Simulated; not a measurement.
# Fe2Cl2O2, a composed functional: a self-consistent calculation at fixed positions

Program: an electronic-structure code (development build), plane waves with its own PAW datasets. The cell matches entry 2106381 of the Crystallography Open Database, at 0.991 times its volume per atom.

## Input

Lengths are in Å, energies in eV and positions fractional. Keys for the starting density, mixing and convergence are left out.

```yaml
crystal:
  lattice:
    - [3.768116, 0.0, 0.0]
    - [0.0, 7.89211, 0.0]
    - [0.0, 0.0, 3.291619]
  atoms:
    - { symbol: Fe, position: [0.25, 0.11568, 0.75], spin: 4.0 }
    - { symbol: Fe, position: [0.75, 0.88432, 0.25], spin: -4.0 }
    - { symbol: Cl, position: [0.25, 0.33003, 0.25] }
    - { symbol: Cl, position: [0.75, 0.66997, 0.75] }
    - { symbol: O, position: [0.25, 0.95168, 0.25] }
    - { symbol: O, position: [0.75, 0.04832, 0.75] }
kpoints:
  mp_grid: { grid: [5, 3, 6], shift: [0, 0, 0] }
magnetization:
  spin_polarized: true
scf:
  occupations: { method: fermi_dirac }
hamiltonian:
  pseudopotentials: { kind: paw }
  xc:
    exchange: pbe
    correlation: pbe
    exx: { coeff: 0.163, omega: 0.299 }
basis:
  ecutwfc: 420
```

## Result

- Free energy: -12255.7500 eV per cell, -2042.6250 eV per atom (its zero depends on the PAW datasets)
- Energy extrapolated to zero smearing: -12255.7499 eV per cell
- Valence electrons: 58
- k-points at the start of the run: 24
- Spin: collinear
- Total spin moment of the cell: about 0.0 μB

Electrons near each atom are the smooth valence density's integral over a sphere (radii in Å: Fe 1.40, Cl 1.28, O 0.95). The spheres may overlap, only waves up to 11 Å⁻¹ are summed, and the values aren't ionic charges. The spin moments are the program's own, from other spheres that don't overlap.

| Atom | Electrons | Spin moment, μB |
|---|---|---|
| Fe 1 | 15.63 | 3.86 |
| Fe 2 | 15.63 | -3.86 |
| Cl 3 | 6.26 | 0.19 |
| Cl 4 | 6.26 | -0.19 |
| O 5 | 5.76 | -0.03 |
| O 6 | 5.76 | 0.03 |

Long-wave Fourier components of the smooth valence density, as its integral over the cell times exp(-iG·r), in electrons:

| h k l | d, Å | Re | Im |
|---|---|---|---|
| 0 1 0 | 7.892 | 27.2 | 0.00 |
| 0 2 0 | 3.946 | 6.26 | 0.00 |
| 1 1 0 | 3.400 | -20.0 | 0.00 |
| 1 -1 0 | 3.400 | 20.0 | 0.00 |
| 0 1 1 | 3.038 | 11.3 | 0.00 |
| 0 1 -1 | 3.038 | -11.3 | 0.00 |
| 1 2 0 | 2.725 | -11.2 | 0.00 |
| 1 -2 0 | 2.725 | 11.2 | 0.00 |
| 0 3 0 | 2.631 | -1.14 | 0.00 |
| 0 2 1 | 2.528 | 28.9 | 0.00 |
| 0 2 -1 | 2.528 | -28.9 | 0.00 |
| 1 0 1 | 2.479 | 7.01 | 0.00 |
| 1 0 -1 | 2.479 | -7.01 | 0.00 |
| 1 1 1 | 2.365 | 9.35 | 0.00 |

This state isn't known to be the ground state.
